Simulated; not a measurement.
# Ca4, r2SCAN: a self-consistent calculation at fixed positions

Program: an electronic-structure code (development build), plane waves with its own PAW datasets. The cell is a slab in vacuum. It was generated, and needn't be a real material.

## Input

Lengths are in Å, energies in eV and positions fractional. Keys for the starting density, mixing and convergence are left out.

```yaml
crystal:
  lattice:
    - [7.673461, 0.0, 0.0]
    - [1.029363, -3.875066, 0.0]
    - [0.0, 0.0, 20.6312883]
  atoms:
    - { symbol: Ca, position: [0.371937, 0.543193, 0.43591924] }
    - { symbol: Ca, position: [0.59795, 0.967316, 0.5880044] }
    - { symbol: Ca, position: [0.84557, 0.84069, 0.4119956] }
    - { symbol: Ca, position: [0.07508, 0.195977, 0.5614809] }
kpoints:
  mp_grid: { grid: [3, 5, 1], shift: [0.0, 0.5, 0.0] }
magnetization:
  spin_polarized: false
scf:
  occupations: { method: fermi_dirac }
  lower_state_search: "off"
hamiltonian:
  pseudopotentials: { kind: paw }
  xc: r2scan
efield:
  axis: 3
  dipole_correction: true
basis:
  ecutwfc: 500
```

## Result

- Free energy: -7284.8846 eV per cell, -1821.2211 eV per atom (its zero depends on the PAW datasets)
- Energy extrapolated to zero smearing: -7284.7830 eV per cell
- Valence electrons: 40
- k-points at the start of the run: 8
- Spin: not polarised

Electrons near each atom are the smooth valence density's integral over a sphere (radii in Å: Ca 1.40). The spheres may overlap, only waves up to 11 Å⁻¹ are summed, and the values aren't ionic charges.

| Atom | Electrons |
|---|---|
| Ca 1 | 8.26 |
| Ca 2 | 8.24 |
| Ca 3 | 8.25 |
| Ca 4 | 8.26 |

Long-wave Fourier components of the smooth valence density, as its integral over the cell times exp(-iG·r), in electrons:

| h k l | d, Å | Re | Im |
|---|---|---|---|
| 0 0 1 | 20.631 | -34.8 | -0.15 |
| 0 0 2 | 10.316 | 21.6 | 0.21 |
| 1 0 0 | 7.416 | -0.46 | 1.93 |
| 1 0 1 | 6.979 | 0.38 | -1.89 |
| 1 0 -1 | 6.979 | 0.07 | 0.05 |
| 0 0 3 | 6.877 | -5.31 | -0.16 |
| 1 0 2 | 6.022 | 0.20 | -0.65 |
| 1 0 -2 | 6.022 | 0.51 | -2.47 |
| 0 0 4 | 5.158 | -8.98 | 0.00 |
| 1 0 3 | 5.043 | -1.07 | 4.83 |
| 1 0 -3 | 5.043 | -0.93 | 3.62 |
| 1 0 4 | 4.234 | 1.86 | -8.96 |
| 1 0 -4 | 4.234 | 0.94 | -2.51 |
| 0 0 5 | 4.126 | 18.1 | 0.22 |

This state isn't known to be the ground state.
